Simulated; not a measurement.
# Cu5Se6Sn2, PBE: a self-consistent calculation at fixed positions

Program: an electronic-structure code (development build), plane waves with its own PAW datasets. The cell is a crystal's, with a point defect. It was generated, and needn't be a real material.

## Input

Lengths are in Å, energies in eV and positions fractional. Keys for the starting density, mixing and convergence are left out.

```yaml
crystal:
  lattice:
    - [-0.070781, 5.571119, -0.018847]
    - [6.285276, -2.864604, -0.031798]
    - [1.304912, 0.013647, -8.991991]
  atoms:
    - { symbol: Cu, position: [0.263042, 0.00171, 0.511681] }
    - { symbol: Cu, position: [0.339169, 0.239066, 0.068791] }
    - { symbol: Cu, position: [0.104521, 0.722792, 0.921418] }
    - { symbol: Cu, position: [0.0153, 0.437707, 0.355277] }
    - { symbol: Cu, position: [0.558044, 0.568911, 0.678103] }
    - { symbol: Se, position: [0.367381, 0.733472, 0.437767] }
    - { symbol: Se, position: [0.489025, 0.024735, 0.002881] }
    - { symbol: Se, position: [0.125183, 0.159756, 0.30068] }
    - { symbol: Se, position: [0.929893, 0.840011, 0.711392] }
    - { symbol: Se, position: [0.821384, 0.542043, 0.139203] }
    - { symbol: Se, position: [0.247136, 0.45921, 0.844762] }
    - { symbol: Sn, position: [0.699991, 0.846913, 0.204096] }
    - { symbol: Sn, position: [0.846181, 0.144174, 0.759544] }
kpoints:
  mp_grid: { grid: [4, 3, 2], shift: [0.0, 0.5, 0.0] }
magnetization:
  spin_polarized: false
scf:
  occupations: { method: fermi_dirac }
  lower_state_search: "off"
hamiltonian:
  pseudopotentials: { kind: paw }
  xc: pbe
basis:
  ecutwfc: 420
```

## Result

- Free energy: -77989.2266 eV per cell, -5999.1713 eV per atom (its zero depends on the PAW datasets)
- Energy extrapolated to zero smearing: -77989.1464 eV per cell
- Valence electrons: 219
- k-points at the start of the run: 14
- Spin: not polarised

Electrons near each atom are the smooth valence density's integral over a sphere (radii in Å: Cu 1.40, Se 1.40, Sn 1.40). The spheres may overlap, only waves up to 11 Å⁻¹ are summed, and the values aren't ionic charges.

| Atom | Electrons |
|---|---|
| Cu 1 | 18.50 |
| Cu 2 | 18.78 |
| Cu 3 | 18.64 |
| Cu 4 | 18.47 |
| Cu 5 | 18.82 |
| Se 6 | 15.07 |
| Se 7 | 15.25 |
| Se 8 | 15.16 |
| Se 9 | 15.37 |
| Se 10 | 15.05 |
| Se 11 | 15.31 |
| Sn 12 | 12.21 |
| Sn 13 | 12.26 |

Long-wave Fourier components of the smooth valence density, as its integral over the cell times exp(-iG·r), in electrons:

| h k l | d, Å | Re | Im |
|---|---|---|---|
| 0 0 1 | 8.983 | 10.7 | 0.06 |
| 0 1 0 | 6.178 | -2.00 | 12.9 |
| 0 1 1 | 5.490 | -25.9 | -13.1 |
| 1 -1 0 | 5.128 | 8.53 | -7.33 |
| 1 0 0 | 5.029 | 12.4 | -34.1 |
| 0 1 -1 | 4.767 | 15.6 | -9.23 |
| 1 -1 -1 | 4.565 | -3.44 | -29.6 |
| 1 0 1 | 4.520 | -9.63 | 0.54 |
| 0 0 2 | 4.492 | -4.31 | 7.24 |
| 1 -1 1 | 4.350 | -6.93 | -4.58 |
| 1 0 -1 | 4.267 | -2.27 | 12.3 |
| 0 1 2 | 3.924 | 23.5 | -7.50 |
| 1 -1 -2 | 3.477 | -6.59 | 6.71 |
| 1 0 2 | 3.468 | 8.16 | -13.9 |

This state isn't known to be the ground state.
